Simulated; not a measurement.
# Ti2As2, r2SCAN: a self-consistent calculation at fixed positions

Program: an electronic-structure code (development build), plane waves with its own PAW datasets. The cell is a known structure type with other elements put in, at an estimated volume. It was generated, and needn't be a real material.

## Input

Lengths are in Å, energies in eV and positions fractional. Keys for the starting density, mixing and convergence are left out.

```yaml
crystal:
  lattice:
    - [5.33001726, 2.66500863, 2.66500863]
    - [2.66500863, 5.33001726, 2.66500863]
    - [2.66500863, 2.66500863, 5.33001726]
  atoms:
    - { symbol: Ti, position: [0.0, 0.0, 0.0], spin: 1.0 }
    - { symbol: Ti, position: [0.5, 0.5, 0.5], spin: -1.0 }
    - { symbol: As, position: [0.25, 0.25, 0.25] }
    - { symbol: As, position: [0.75, 0.75, 0.75] }
kpoints:
  mp_grid: { grid: [6, 6, 6], shift: [0.5, 0.5, 0.5] }
magnetization:
  spin_polarized: true
scf:
  occupations: { method: fermi_dirac, width: 0.0737 }
hamiltonian:
  pseudopotentials: { kind: paw }
  xc: r2scan
basis:
  ecutwfc: 500
```

## Result

- Free energy: -14741.6347 eV per cell, -3685.4087 eV per atom (its zero depends on the PAW datasets)
- Energy extrapolated to zero smearing: -14741.6113 eV per cell
- Valence electrons: 54
- k-points at the start of the run: 28
- Spin: collinear
- Total spin moment of the cell: about 0.0 μB

Electrons near each atom are the smooth valence density's integral over a sphere (radii in Å: Ti 1.40, As 1.40). The spheres may overlap, only waves up to 11 Å⁻¹ are summed, and the values aren't ionic charges. The spin moments are the program's own, from other spheres that don't overlap.

| Atom | Electrons | Spin moment, μB |
|---|---|---|
| Ti 1 | 10.73 | 0.53 |
| Ti 2 | 10.73 | -0.53 |
| As 3 | 14.34 | 0.00 |
| As 4 | 14.34 | 0.00 |

Long-wave Fourier components of the smooth valence density, as the integral over the cell of the density times exp(-iG·r), in electrons:

| h k l | d, Å | Re | Im |
|---|---|---|---|
| 0 1 1 | 3.077 | -5.81 | 0.00 |
| 1 0 1 | 3.077 | -5.81 | 0.00 |
| 1 1 0 | 3.077 | -5.81 | 0.00 |
| 2 2 2 | 3.077 | -5.82 | 0.00 |
| 1 1 2 | 2.665 | 31.6 | 0.00 |
| 1 2 1 | 2.665 | 31.6 | 0.00 |
| 2 1 1 | 2.665 | 31.6 | 0.00 |
| 1 0 -1 | 1.884 | 22.3 | 0.00 |
| 1 -1 0 | 1.884 | 22.3 | 0.00 |
| 2 3 3 | 1.884 | 22.3 | 0.00 |
| 3 2 3 | 1.884 | 22.3 | 0.00 |
| 3 3 2 | 1.884 | 22.3 | 0.00 |
| 0 1 -1 | 1.884 | 22.3 | 0.00 |
| 1 3 2 | 1.607 | -4.08 | 0.00 |

This state isn't known to be the ground state.
